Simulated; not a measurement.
# Sn2S2Ni3Se, r2SCAN +U with spin-orbit coupling: a self-consistent calculation at fixed positions

Program: an electronic-structure code (development build), plane waves with its own PAW datasets. The cell is a crystal's, with a point defect. It was generated, and needn't be a real material.

## Input

Lengths are in Å, energies in eV and positions fractional. Keys for the starting density, mixing and convergence are left out.

```yaml
crystal:
  lattice:
    - [5.684846, -0.002318, -0.018278]
    - [2.781776, 4.985474, -0.062147]
    - [2.768081, 1.587809, 4.528697]
  atoms:
    - { symbol: Sn, position: [0.536934, 0.46187, 0.4824] }
    - { symbol: S, position: [0.256038, 0.165197, 0.211948] }
    - { symbol: S, position: [0.835891, 0.775694, 0.740391] }
    - { symbol: Sn, position: [0.06852, 0.976577, 0.953751] }
    - { symbol: Ni, position: [0.02447, 0.556602, 0.452158], spin: 2, spin_axis: [0.49965, 0.2866, 0.81744] }
    - { symbol: Ni, position: [0.482034, 0.040509, 0.460044], spin: 2, spin_axis: [0.49965, 0.2866, 0.81744] }
    - { symbol: Ni, position: [0.50392, 0.46589, 0.021695], spin: 2, spin_axis: [0.49965, 0.2866, 0.81744] }
    - { symbol: Se, position: [0.502283, 0.894706, 0.009815] }
kpoints:
  mp_grid: { grid: [4, 4, 4], shift: [0.0, 0.5, 0.5] }
magnetization:
  noncollinear: true
  spin_orbit: true
scf:
  occupations: { method: fermi_dirac }
hamiltonian:
  pseudopotentials: { kind: paw_fr }
  xc: r2scan
  hubbard:
    projectors: all-electron-ortho-atomic
    sites: [{ species: Ni, l: d, u_eff: 2.84 }]
total_charge: -1
basis:
  ecutwfc: 500
```

## Result

- Free energy: -36848.0028 eV per cell, -4606.0004 eV per atom (its zero depends on the PAW datasets)
- Energy extrapolated to zero smearing: -36847.9457 eV per cell
- Valence electrons: 111
- k-points at the start of the run: 64
- Spin: spinor wavefunctions, with every site's spin moment under 0.01 μB

Electrons near each atom are the smooth valence density's integral over a sphere (radii in Å: Sn 1.40, S 1.32, Ni 1.38, Se 1.40). The spheres may overlap, only waves up to 11 Å⁻¹ are summed, and the values aren't ionic charges.

| Atom | Electrons |
|---|---|
| Sn 1 | 12.40 |
| S 2 | 6.28 |
| S 3 | 6.47 |
| Sn 4 | 12.48 |
| Ni 5 | 17.96 |
| Ni 6 | 18.19 |
| Ni 7 | 17.95 |
| Se 8 | 16.85 |

Eigenvalues of the Hubbard occupation matrices (spin and orbital together):

- Ni 5 3d: 0.84 0.84 0.90 0.90 0.92 0.92 0.94 0.94 0.95 0.95
- Ni 6 3d: 0.81 0.81 0.91 0.91 0.94 0.94 0.94 0.94 0.95 0.95
- Ni 7 3d: 0.86 0.86 0.90 0.90 0.92 0.92 0.94 0.94 0.95 0.95

Long-wave Fourier components of the smooth valence density, as its integral over the cell times exp(-iG·r), in electrons:

| h k l | d, Å | Re | Im |
|---|---|---|---|
| 0 1 0 | 4.724 | -1.57 | 5.90 |
| 1 0 0 | 4.667 | -28.0 | -6.31 |
| 1 1 1 | 4.583 | 30.9 | -9.45 |
| 0 0 1 | 4.554 | -1.27 | -9.63 |
| 1 1 0 | 4.038 | -10.0 | 2.87 |
| 1 0 1 | 4.016 | -15.6 | 5.04 |
| 0 1 1 | 3.977 | 7.09 | 10.5 |
| 1 -1 0 | 2.885 | -2.96 | -14.3 |
| 0 1 -1 | 2.853 | 14.1 | 0.77 |
| 1 2 1 | 2.853 | 3.01 | -3.82 |
| 2 1 1 | 2.842 | 12.4 | -7.20 |
| 1 0 -1 | 2.814 | -5.20 | -7.66 |
| 1 1 2 | 2.770 | -3.53 | -7.58 |
| 1 -1 1 | 2.454 | 25.2 | 15.5 |

This state isn't known to be the ground state.
